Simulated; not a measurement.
# C2B4Tb2Ni4, PBE: a self-consistent calculation at fixed positions

Program: an electronic-structure code (development build), plane waves with its own PAW datasets. The cell is disordered. It was generated, and needn't be a real material.

## Input

Lengths are in Å, energies in eV and positions fractional. Keys for the starting density, mixing and convergence are left out.

```yaml
crystal:
  lattice:
    - [5.57042, -0.248977, -1.289011]
    - [-0.060793, 5.731235, 0.764214]
    - [0.241521, -0.021084, 4.351796]
  atoms:
    - { symbol: C, position: [0.447145, 0.321458, 0.423437] }
    - { symbol: C, position: [0.949397, 0.627339, 0.106321] }
    - { symbol: B, position: [0.117726, 0.312028, 0.140387] }
    - { symbol: B, position: [0.1973, 0.227646, 0.604095] }
    - { symbol: B, position: [0.781965, 0.055307, 0.409155] }
    - { symbol: B, position: [0.083311, 0.634038, 0.545196] }
    - { symbol: Tb, position: [0.44879, 0.520578, 0.901643] }
    - { symbol: Tb, position: [0.570372, 0.031334, 0.864529] }
    - { symbol: Ni, position: [0.034995, 0.965164, 0.872868] }
    - { symbol: Ni, position: [0.876939, 0.347928, 0.641539] }
    - { symbol: Ni, position: [0.730555, 0.697767, 0.402488] }
    - { symbol: Ni, position: [0.308989, 0.807192, 0.279411] }
kpoints:
  mp_grid: { grid: [3, 3, 4], shift: [0.0, 0.0, 0.5] }
magnetization:
  spin_polarized: false
scf:
  occupations: { method: fermi_dirac }
  lower_state_search: "off"
hamiltonian:
  pseudopotentials: { kind: paw }
  xc: pbe
basis:
  ecutwfc: 420
```

## Result

- Free energy: -44353.9335 eV per cell, -3696.1611 eV per atom (its zero depends on the PAW datasets)
- Energy extrapolated to zero smearing: -44353.2192 eV per cell
- Valence electrons: 130
- k-points at the start of the run: 18
- Spin: not polarised

Electrons near each atom are the smooth valence density's integral over a sphere (radii in Å: C 1.06, B 1.15, Tb 1.40, Ni 1.38). The spheres may overlap, only waves up to 11 Å⁻¹ are summed, and the values aren't ionic charges.

| Atom | Electrons |
|---|---|
| C 1 | 3.60 |
| C 2 | 3.48 |
| B 3 | 2.46 |
| B 4 | 2.95 |
| B 5 | 2.61 |
| B 6 | 2.83 |
| Tb 7 | 17.25 |
| Tb 8 | 17.27 |
| Ni 9 | 17.88 |
| Ni 10 | 18.16 |
| Ni 11 | 18.08 |
| Ni 12 | 17.80 |

Long-wave Fourier components of the smooth valence density, as its integral over the cell times exp(-iG·r), in electrons:

| h k l | d, Å | Re | Im |
|---|---|---|---|
| 0 1 0 | 5.724 | 3.12 | 15.9 |
| 1 0 0 | 5.628 | -4.92 | 7.90 |
| 0 0 1 | 4.266 | 2.53 | 14.2 |
| 1 -1 0 | 4.146 | -1.26 | 1.75 |
| 1 1 0 | 3.893 | 12.7 | -14.6 |
| 1 0 -1 | 3.701 | 1.77 | -24.2 |
| 0 1 1 | 3.625 | 43.7 | 3.56 |
| 1 -1 -1 | 3.329 | 13.5 | 0.86 |
| 0 1 -1 | 3.247 | -13.3 | -5.58 |
| 1 0 1 | 3.162 | -18.9 | -7.64 |
| 1 1 -1 | 2.926 | 23.7 | 9.02 |
| 0 2 0 | 2.862 | 5.68 | 9.61 |
| 1 1 1 | 2.828 | 10.6 | 26.2 |
| 2 0 0 | 2.814 | 7.50 | 11.6 |

This state isn't known to be the ground state.
